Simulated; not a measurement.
# Nd2SO6, PBE: a self-consistent calculation at fixed positions

Program: an electronic-structure code (development build), plane waves with its own PAW datasets. The cell matches entry 1529235 of the Crystallography Open Database, at 1.020 times its volume per atom.

## Input

Lengths are in Å, energies in eV and positions fractional. Keys for the starting density, mixing and convergence are left out.

```yaml
crystal:
  lattice:
    - [0.0, 4.251099, 0.0]
    - [4.147019, 0.0, 0.0]
    - [2.073509, 2.125549, -6.718402]
  atoms:
    - { symbol: Nd, position: [0.66854, 0.16854, 0.66292] }
    - { symbol: Nd, position: [0.33146, 0.83146, 0.33708] }
    - { symbol: S, position: [0.0, 0.5, 0.0] }
    - { symbol: O, position: [0.269, 0.3791, 0.8868] }
    - { symbol: O, position: [0.8442, 0.7341, 0.8868] }
    - { symbol: O, position: [0.731, 0.2659, 0.1132] }
    - { symbol: O, position: [0.1558, 0.6209, 0.1132] }
    - { symbol: O, position: [0.2421, 0.2421, 0.5158] }
    - { symbol: O, position: [0.7579, 0.7579, 0.4842] }
kpoints:
  mp_grid: { grid: [5, 5, 3], shift: [0.0, 0.0, 0.0] }
magnetization:
  spin_polarized: false
scf:
  occupations: { method: fermi_dirac }
  lower_state_search: "off"
hamiltonian:
  pseudopotentials: { kind: paw }
  xc: pbe
basis:
  ecutwfc: 420
```

## Result

- Free energy: -18971.2988 eV per cell, -2107.9221 eV per atom (its zero depends on the PAW datasets)
- Energy extrapolated to zero smearing: -18970.6823 eV per cell
- Valence electrons: 70
- k-points at the start of the run: 38
- Spin: not polarised

Electrons near each atom are the smooth valence density's integral over a sphere (radii in Å: Nd 1.40, S 1.32, O 0.95). The spheres may overlap, only waves up to 11 Å⁻¹ are summed, and the values aren't ionic charges.

| Atom | Electrons |
|---|---|
| Nd 1 | 11.57 |
| Nd 2 | 11.57 |
| S 3 | 12.14 |
| O 4 | 6.13 |
| O 5 | 6.13 |
| O 6 | 6.13 |
| O 7 | 6.13 |
| O 8 | 5.67 |
| O 9 | 5.67 |

Long-wave Fourier components of the smooth valence density, as its integral over the cell times exp(-iG·r), in electrons:

| h k l | d, Å | Re | Im |
|---|---|---|---|
| 0 0 1 | 6.718 | -1.50 | 0.00 |
| 1 0 0 | 4.053 | -0.16 | 0.00 |
| 1 0 1 | 4.053 | -0.16 | 0.00 |
| 0 1 0 | 3.963 | -2.79 | 0.00 |
| 0 1 1 | 3.963 | -2.79 | 0.00 |
| 0 0 2 | 3.359 | 8.31 | 0.00 |
| 1 0 -1 | 3.083 | 16.7 | 0.00 |
| 1 0 2 | 3.083 | 16.7 | 0.00 |
| 0 1 2 | 3.043 | -21.0 | 0.00 |
| 0 1 -1 | 3.043 | -21.0 | 0.00 |
| 1 -1 0 | 2.969 | -7.89 | 0.00 |
| 1 1 1 | 2.969 | -7.89 | 0.00 |
| 1 1 0 | 2.715 | -5.63 | 9.77 |
| 1 1 2 | 2.715 | -5.63 | -9.77 |

This state isn't known to be the ground state.
